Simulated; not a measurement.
# Y4Se6Ag2, r2SCAN: a self-consistent calculation at fixed positions

Program: an electronic-structure code (development build), plane waves with its own PAW datasets. The cell is a known structure type with other elements put in, then strained and with its atoms displaced. It was generated, and needn't be a real material.

## Input

Lengths are in Å, energies in eV and positions fractional. Keys for the starting density, mixing and convergence are left out.

```yaml
crystal:
  lattice:
    - [3.958925, -0.001395, -0.009645]
    - [1.981772, -6.83507, 0.057733]
    - [0.0242, 0.094845, -10.156982]
  atoms:
    - { symbol: "Y", position: [0.004384, 0.022366, 0.000846] }
    - { symbol: "Y", position: [0.969841, 0.025334, 0.484704] }
    - { symbol: Se, position: [0.594326, 0.744371, 0.942279] }
    - { symbol: Se, position: [0.287936, 0.294198, 0.433856] }
    - { symbol: Se, position: [0.288499, 0.276058, 0.053752] }
    - { symbol: Se, position: [0.645783, 0.692703, 0.552268] }
    - { symbol: Ag, position: [0.544302, 0.927575, 0.774195] }
    - { symbol: Ag, position: [0.491664, 0.09017, 0.232712] }
    - { symbol: Se, position: [0.054736, 0.896825, 0.260991] }
    - { symbol: Se, position: [0.918783, 0.129485, 0.755267] }
    - { symbol: "Y", position: [0.197684, 0.535658, 0.751096] }
    - { symbol: "Y", position: [0.778311, 0.46996, 0.253691] }
kpoints:
  mp_grid: { grid: [5, 3, 2], shift: [0.0, 0.5, 0.5] }
magnetization:
  spin_polarized: false
scf:
  occupations: { method: fermi_dirac }
  lower_state_search: "off"
hamiltonian:
  pseudopotentials: { kind: paw }
  xc: r2scan
basis:
  ecutwfc: 500
```

## Result

- Free energy: -63527.8982 eV per cell, -5293.9915 eV per atom (its zero depends on the PAW datasets)
- Energy extrapolated to zero smearing: -63527.8198 eV per cell
- Valence electrons: 178
- k-points at the start of the run: 15
- Spin: not polarised

Electrons near each atom are the smooth valence density's integral over a sphere (radii in Å: Y 1.40, Se 1.40, Ag 1.40). The spheres may overlap, only waves up to 11 Å⁻¹ are summed, and the values aren't ionic charges.

| Atom | Electrons |
|---|---|
| Y 1 | 9.19 |
| Y 2 | 9.06 |
| Se 3 | 15.54 |
| Se 4 | 15.30 |
| Se 5 | 15.49 |
| Se 6 | 15.08 |
| Ag 7 | 18.70 |
| Ag 8 | 18.69 |
| Se 9 | 15.56 |
| Se 10 | 15.44 |
| Y 11 | 8.67 |
| Y 12 | 8.75 |

Long-wave Fourier components of the smooth valence density, as its integral over the cell times exp(-iG·r), in electrons:

| h k l | d, Å | Re | Im |
|---|---|---|---|
| 0 0 1 | 10.156 | 4.32 | -2.00 |
| 0 1 0 | 6.833 | 40.3 | -6.10 |
| 0 1 -1 | 5.719 | 29.8 | 0.31 |
| 0 1 1 | 5.622 | -11.2 | -1.59 |
| 0 0 2 | 5.078 | -17.2 | 8.47 |
| 0 1 -2 | 4.112 | -21.0 | -3.52 |
| 0 1 2 | 4.040 | -28.7 | 7.18 |
| 1 1 0 | 3.803 | -26.0 | -6.53 |
| 1 0 0 | 3.802 | -13.2 | -0.92 |
| 1 0 1 | 3.572 | -23.3 | -7.53 |
| 1 1 -1 | 3.562 | -20.1 | -2.66 |
| 1 1 1 | 3.561 | 10.7 | -1.12 |
| 1 0 -1 | 3.549 | 10.4 | 0.19 |
| 0 2 0 | 3.417 | -2.81 | -4.62 |

This state isn't known to be the ground state.
